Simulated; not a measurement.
# CsCdCl3, LDA with spin-orbit coupling: a self-consistent calculation at fixed positions

Program: an electronic-structure code (development build), plane waves with its own PAW datasets. The cell is strained, with displaced atoms. It was generated, and needn't be a real material.

## Input

Lengths are in Å, energies in eV and positions fractional. Keys for the starting density, mixing and convergence are left out.

```yaml
crystal:
  lattice:
    - [5.070887, -0.071054, -0.055461]
    - [-0.071054, 5.221953, -0.093728]
    - [-0.055461, -0.093728, 5.222356]
  atoms:
    - { symbol: Cs, position: [0.987128, 0.942502, 0.989096] }
    - { symbol: Cd, position: [0.463184, 0.478462, 0.520775] }
    - { symbol: Cl, position: [0.01988, 0.482651, 0.495104] }
    - { symbol: Cl, position: [0.437689, 0.978971, 0.541246] }
    - { symbol: Cl, position: [0.484168, 0.498558, 0.046245] }
kpoints:
  mp_grid: { grid: [4, 4, 4], shift: [0.5, 0.5, 0.5] }
magnetization:
  noncollinear: true
  spin_orbit: true
scf:
  occupations: { method: fermi_dirac, width: 0.028 }
hamiltonian:
  pseudopotentials: { kind: paw_fr }
  xc: lda
basis:
  ecutwfc: 420
```

## Result

- Free energy: -16768.6459 eV per cell, -3353.7292 eV per atom (its zero depends on the PAW datasets)
- Energy extrapolated to zero smearing: -16768.6459 eV per cell
- Valence electrons: 50
- k-points at the start of the run: 32
- Spin: spinor wavefunctions, with every site's spin moment under 0.01 μB

Electrons near each atom are the smooth valence density's integral over a sphere (radii in Å: Cs 1.40, Cd 1.40, Cl 1.28). The spheres may overlap, only waves up to 11 Å⁻¹ are summed, and the values aren't ionic charges.

| Atom | Electrons |
|---|---|
| Cs 1 | 6.67 |
| Cd 2 | 18.80 |
| Cl 3 | 6.29 |
| Cl 4 | 6.20 |
| Cl 5 | 6.20 |

Long-wave Fourier components of the smooth valence density, as its integral over the cell times exp(-iG·r), in electrons:

| h k l | d, Å | Re | Im |
|---|---|---|---|
| 0 0 1 | 5.219 | -16.6 | 2.28 |
| 0 1 0 | 5.218 | -16.9 | -0.10 |
| 1 0 0 | 5.069 | -15.8 | -6.80 |
| 0 1 -1 | 3.759 | 14.7 | 2.49 |
| 1 -1 0 | 3.688 | 14.8 | 0.59 |
| 1 0 -1 | 3.677 | 13.2 | 7.07 |
| 0 1 1 | 3.625 | 14.4 | 4.20 |
| 1 0 1 | 3.596 | 14.5 | 3.95 |
| 1 1 0 | 3.586 | 13.7 | 5.44 |
| 1 -1 1 | 3.025 | 0.02 | -1.64 |
| 1 1 -1 | 3.013 | 0.28 | -1.63 |
| 1 -1 -1 | 2.998 | -0.57 | -1.92 |
| 1 1 1 | 2.901 | -0.50 | -1.44 |
| 0 0 2 | 2.609 | 21.3 | -5.59 |

This state isn't known to be the ground state.
